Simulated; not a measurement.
# Li2B2H8Si, r2SCAN: a self-consistent calculation at fixed positions

Program: an electronic-structure code (development build), plane waves with its own PAW datasets. The cell is a crystal's, with a point defect. It was generated, and needn't be a real material.

## Input

Lengths are in Å, energies in eV and positions fractional. Keys for the starting density, mixing and convergence are left out.

```yaml
crystal:
  lattice:
    - [2.241101, 3.849176, -0.012999]
    - [-2.22411, 3.839367, -0.022726]
    - [0.015834, -0.033575, 7.228345]
  atoms:
    - { symbol: Li, position: [0.311475, 0.361875, 0.001689] }
    - { symbol: Li, position: [0.67084, 0.668348, 0.512126] }
    - { symbol: B, position: [0.308776, 0.343273, 0.560352] }
    - { symbol: B, position: [0.628646, 0.681355, 0.080169] }
    - { symbol: H, position: [0.336954, 0.352408, 0.415755] }
    - { symbol: H, position: [0.656861, 0.682771, 0.910238] }
    - { symbol: H, position: [0.203468, 0.202736, 0.640054] }
    - { symbol: H, position: [0.814529, 0.403803, 0.14125] }
    - { symbol: H, position: [0.601695, 0.202983, 0.629954] }
    - { symbol: H, position: [0.788326, 0.789067, 0.110376] }
    - { symbol: H, position: [0.224094, 0.568634, 0.636199] }
    - { symbol: H, position: [0.380004, 0.817213, 0.138338] }
    - { symbol: Si, position: [0.99657, 0.974038, 0.7591] }
kpoints:
  mp_grid: { grid: [5, 5, 3], shift: [0.0, 0.0, 0.5] }
magnetization:
  spin_polarized: false
scf:
  occupations: { method: fermi_dirac }
  lower_state_search: "off"
hamiltonian:
  pseudopotentials: { kind: paw }
  xc: r2scan
total_charge: 1
basis:
  ecutwfc: 500
```

## Result

- Free energy: -1488.0052 eV per cell, -114.4619 eV per atom (its zero depends on the PAW datasets)
- Energy extrapolated to zero smearing: -1487.9510 eV per cell
- Valence electrons: 23
- k-points at the start of the run: 38
- Spin: not polarised

Electrons near each atom are the smooth valence density's integral over a sphere (radii in Å: Li 1.40, B 1.15, H 0.66, Si 1.40). The spheres may overlap, only waves up to 11 Å⁻¹ are summed, and the values aren't ionic charges.

| Atom | Electrons |
|---|---|
| Li 1 | 2.30 |
| Li 2 | 2.29 |
| B 3 | 4.00 |
| B 4 | 3.95 |
| H 5 | 0.88 |
| H 6 | 0.74 |
| H 7 | 0.87 |
| H 8 | 0.78 |
| H 9 | 0.79 |
| H 10 | 0.89 |
| H 11 | 0.95 |
| H 12 | 0.90 |
| Si 13 | 2.83 |

Long-wave Fourier components of the smooth valence density, as its integral over the cell times exp(-iG·r), in electrons:

| h k l | d, Å | Re | Im |
|---|---|---|---|
| 0 0 1 | 7.228 | 0.28 | 2.89 |
| 1 0 0 | 3.869 | -3.26 | -0.51 |
| 0 1 0 | 3.854 | -3.64 | 0.68 |
| 1 1 0 | 3.844 | -3.31 | 0.11 |
| 0 0 2 | 3.614 | 4.98 | -6.30 |
| 0 1 -1 | 3.413 | -1.46 | 1.06 |
| 1 0 -1 | 3.412 | -1.86 | 0.15 |
| 1 0 1 | 3.410 | 1.68 | 3.15 |
| 1 1 -1 | 3.407 | 2.66 | -3.10 |
| 0 1 1 | 3.389 | 2.00 | 3.52 |
| 1 1 1 | 3.381 | -1.98 | -0.94 |
| 0 1 -2 | 2.647 | -3.72 | -0.79 |
| 1 1 -2 | 2.645 | -2.80 | -0.62 |
| 1 0 -2 | 2.642 | -3.16 | -1.22 |

This state isn't known to be the ground state.
